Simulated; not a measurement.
# Pb3Sc, PBE: a self-consistent calculation at fixed positions

Program: an electronic-structure code (development build), plane waves with its own PAW datasets. The cell is a known structure type with other elements put in, then strained and with its atoms displaced. It was generated, and needn't be a real material.

## Input

Lengths are in Å, energies in eV and positions fractional. Keys for the starting density, mixing and convergence are left out.

```yaml
crystal:
  lattice:
    - [4.684259, 0.002464, 0.080501]
    - [0.002464, 4.723613, -0.05624]
    - [0.080501, -0.05624, 4.803739]
  atoms:
    - { symbol: Pb, position: [0.997206, 0.493159, 0.498483] }
    - { symbol: Pb, position: [0.46492, 0.965292, 0.472456] }
    - { symbol: Pb, position: [0.42426, 0.500657, 0.983725] }
    - { symbol: Sc, position: [0.966554, 0.030569, 0.04665] }
kpoints:
  mp_grid: { grid: [4, 4, 4], shift: [0.5, 0.0, 0.0] }
magnetization:
  spin_polarized: false
scf:
  occupations: { method: fermi_dirac }
  lower_state_search: "off"
hamiltonian:
  pseudopotentials: { kind: paw }
  xc: pbe
basis:
  ecutwfc: 420
```

## Result

- Free energy: -37855.1287 eV per cell, -9463.7822 eV per atom (its zero depends on the PAW datasets)
- Energy extrapolated to zero smearing: -37855.0807 eV per cell
- Valence electrons: 53
- k-points at the start of the run: 32
- Spin: not polarised

Electrons near each atom are the smooth valence density's integral over a sphere (radii in Å: Pb 1.40, Sc 1.40). The spheres may overlap, only waves up to 11 Å⁻¹ are summed, and the values aren't ionic charges.

| Atom | Electrons |
|---|---|
| Pb 1 | 12.11 |
| Pb 2 | 12.10 |
| Pb 3 | 12.11 |
| Sc 4 | 9.40 |

Long-wave Fourier components of the smooth valence density, as its integral over the cell times exp(-iG·r), in electrons:

| h k l | d, Å | Re | Im |
|---|---|---|---|
| 0 0 1 | 4.801 | -2.43 | -3.33 |
| 0 1 0 | 4.723 | -2.55 | 0.24 |
| 1 0 0 | 4.682 | -0.91 | -5.19 |
| 1 0 1 | 3.410 | -0.86 | -2.27 |
| 0 1 -1 | 3.407 | -1.54 | 1.52 |
| 1 1 0 | 3.328 | -1.65 | -0.19 |
| 0 1 1 | 3.328 | -1.71 | -6.76 |
| 1 -1 0 | 3.322 | -2.99 | 6.64 |
| 1 0 -1 | 3.296 | -1.82 | 0.59 |
| 1 -1 1 | 2.785 | 25.3 | 5.49 |
| 1 1 1 | 2.745 | 23.5 | 6.40 |
| 1 1 -1 | 2.725 | 24.9 | 6.28 |
| 1 -1 -1 | 2.681 | 23.5 | 4.74 |
| 0 0 2 | 2.400 | 20.8 | 0.34 |

This state isn't known to be the ground state.
